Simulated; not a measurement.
# B2Os3LuPbVO3, PBE: a self-consistent calculation at fixed positions

Program: an electronic-structure code (development build), plane waves with its own PAW datasets. The cell is a stack of two films. It was generated, and needn't be a real material.

## Input

Lengths are in Å, energies in eV and positions fractional. Keys for the starting density, mixing and convergence are left out.

```yaml
crystal:
  lattice:
    - [5.202665, 0.011517, -0.006631]
    - [-0.007807, -3.520269, -0.010369]
    - [-0.011543, 0.026629, 9.119592]
  atoms:
    - { symbol: B, position: [0.590535, 0.210574, 0.431622] }
    - { symbol: B, position: [0.115799, 0.227697, 0.258177] }
    - { symbol: Os, position: [0.060745, 0.7063, 0.089375] }
    - { symbol: Os, position: [0.808122, 0.728477, 0.337667] }
    - { symbol: Os, position: [0.296735, 0.704306, 0.348981] }
    - { symbol: Lu, position: [0.542401, 0.207585, 0.099009] }
    - { symbol: Pb, position: [0.205604, 0.374944, 0.653156] }
    - { symbol: V, position: [0.791746, 0.882285, 0.852268] }
    - { symbol: O, position: [0.474187, 0.873923, 0.859731] }
    - { symbol: O, position: [0.920507, 0.345014, 0.870583] }
    - { symbol: O, position: [0.933451, 0.915395, 0.638469] }
kpoints:
  mp_grid: { grid: [4, 5, 2], shift: [0.5, 0.0, 0.0] }
magnetization:
  spin_polarized: false
scf:
  occupations: { method: fermi_dirac }
  lower_state_search: "off"
hamiltonian:
  pseudopotentials: { kind: paw }
  xc: pbe
basis:
  ecutwfc: 420
```

## Result

- Free energy: -65716.1287 eV per cell, -5974.1935 eV per atom (its zero depends on the PAW datasets)
- Energy extrapolated to zero smearing: -65716.0303 eV per cell
- Valence electrons: 124
- k-points at the start of the run: 20
- Spin: not polarised

Electrons near each atom are the smooth valence density's integral over a sphere (radii in Å: B 1.15, Os 1.40, Lu 1.40, Pb 1.40, V 1.40, O 0.95). The spheres may overlap, only waves up to 11 Å⁻¹ are summed, and the values aren't ionic charges.

| Atom | Electrons |
|---|---|
| B 1 | 2.58 |
| B 2 | 2.98 |
| Os 3 | 14.83 |
| Os 4 | 14.92 |
| Os 5 | 15.08 |
| Lu 6 | 22.89 |
| Pb 7 | 12.01 |
| V 8 | 13.80 |
| O 9 | 5.70 |
| O 10 | 5.71 |
| O 11 | 5.59 |

Long-wave Fourier components of the smooth valence density, as its integral over the cell times exp(-iG·r), in electrons:

| h k l | d, Å | Re | Im |
|---|---|---|---|
| 0 0 1 | 9.120 | 16.6 | -17.1 |
| 1 0 0 | 5.203 | 2.28 | 4.11 |
| 0 0 2 | 4.560 | -7.05 | -0.92 |
| 1 0 -1 | 4.524 | -5.77 | 0.48 |
| 1 0 1 | 4.514 | -11.2 | 23.2 |
| 0 1 0 | 3.520 | 3.96 | 11.3 |
| 1 0 -2 | 3.433 | 8.45 | -2.59 |
| 1 0 2 | 3.425 | -19.9 | 3.61 |
| 0 1 -1 | 3.291 | 1.29 | -16.5 |
| 0 1 1 | 3.278 | 15.8 | -4.54 |
| 0 0 3 | 3.040 | 7.64 | -17.0 |
| 1 -1 0 | 2.921 | -6.01 | -5.96 |
| 1 1 0 | 2.909 | -9.65 | 34.1 |
| 0 1 -2 | 2.794 | 29.4 | -10.1 |

This state isn't known to be the ground state.
